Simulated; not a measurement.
# V2Fe2O2Cl2Ti2, a composed functional: a self-consistent calculation at fixed positions

Program: an electronic-structure code (development build), plane waves with its own PAW datasets. The cell is a stack of two films. It was generated, and needn't be a real material.

## Input

Lengths are in Å, energies in eV and positions fractional. Keys for the starting density, mixing and convergence are left out.

```yaml
crystal:
  lattice:
    - [3.348126, 0.006493, 0.008315]
    - [-0.006081, -3.142194, 0.014719]
    - [0.037723, -0.071303, 15.184269]
  atoms:
    - { symbol: V, position: [0.926133, 0.21261, 0.115658] }
    - { symbol: V, position: [0.937484, 0.206372, 0.270534] }
    - { symbol: Fe, position: [0.444612, 0.710126, 0.038971] }
    - { symbol: Fe, position: [0.424046, 0.717919, 0.190877] }
    - { symbol: O, position: [0.812892, 0.026275, 0.453677] }
    - { symbol: O, position: [0.320421, 0.549998, 0.525943] }
    - { symbol: Cl, position: [0.319637, 0.540554, 0.919735] }
    - { symbol: Cl, position: [0.807027, 0.032667, 0.702567] }
    - { symbol: Ti, position: [0.311983, 0.030202, 0.412331] }
    - { symbol: Ti, position: [0.803735, 0.546225, 0.565011] }
kpoints:
  mp_grid: { grid: [5, 6, 2], shift: [0.5, 0.0, 0.5] }
magnetization:
  spin_polarized: false
scf:
  occupations: { method: fermi_dirac }
  lower_state_search: "off"
hamiltonian:
  pseudopotentials: { kind: paw }
  xc: { exchange: { slater: 0.36, rpw86: 0.64 }, correlation: pbe }
basis:
  ecutwfc: 420
```

## Result

- Free energy: -22972.8899 eV per cell, -2297.2890 eV per atom (its zero depends on the PAW datasets)
- Energy extrapolated to zero smearing: -22972.6927 eV per cell
- Valence electrons: 108
- k-points at the start of the run: 30
- Spin: not polarised

Electrons near each atom are the smooth valence density's integral over a sphere (radii in Å: V 1.40, Fe 1.40, O 0.95, Cl 1.28, Ti 1.40). The spheres may overlap, only waves up to 11 Å⁻¹ are summed, and the values aren't ionic charges.

| Atom | Electrons |
|---|---|
| V 1 | 12.42 |
| V 2 | 12.26 |
| Fe 3 | 16.24 |
| Fe 4 | 15.97 |
| O 5 | 5.87 |
| O 6 | 5.89 |
| Cl 7 | 6.37 |
| Cl 8 | 6.13 |
| Ti 9 | 11.91 |
| Ti 10 | 11.90 |

Long-wave Fourier components of the smooth valence density, as its integral over the cell times exp(-iG·r), in electrons:

| h k l | d, Å | Re | Im |
|---|---|---|---|
| 0 0 1 | 15.184 | 0.66 | -32.0 |
| 0 0 2 | 7.592 | 12.6 | -21.2 |
| 0 0 3 | 5.061 | -10.5 | -2.21 |
| 0 0 4 | 3.796 | 7.22 | 3.46 |
| 1 0 0 | 3.348 | -6.76 | -2.00 |
| 1 0 1 | 3.273 | -18.1 | -6.56 |
| 1 0 -1 | 3.266 | -4.64 | -9.65 |
| 0 1 0 | 3.142 | -0.44 | 7.81 |
| 0 1 1 | 3.083 | -8.32 | 1.94 |
| 0 1 -1 | 3.071 | -4.36 | 17.1 |
| 1 0 2 | 3.069 | -0.76 | -3.49 |
| 1 0 -2 | 3.058 | -20.2 | -7.27 |
| 0 0 5 | 3.037 | 2.45 | -5.32 |
| 0 1 2 | 2.913 | 0.13 | 22.4 |

This state isn't known to be the ground state.
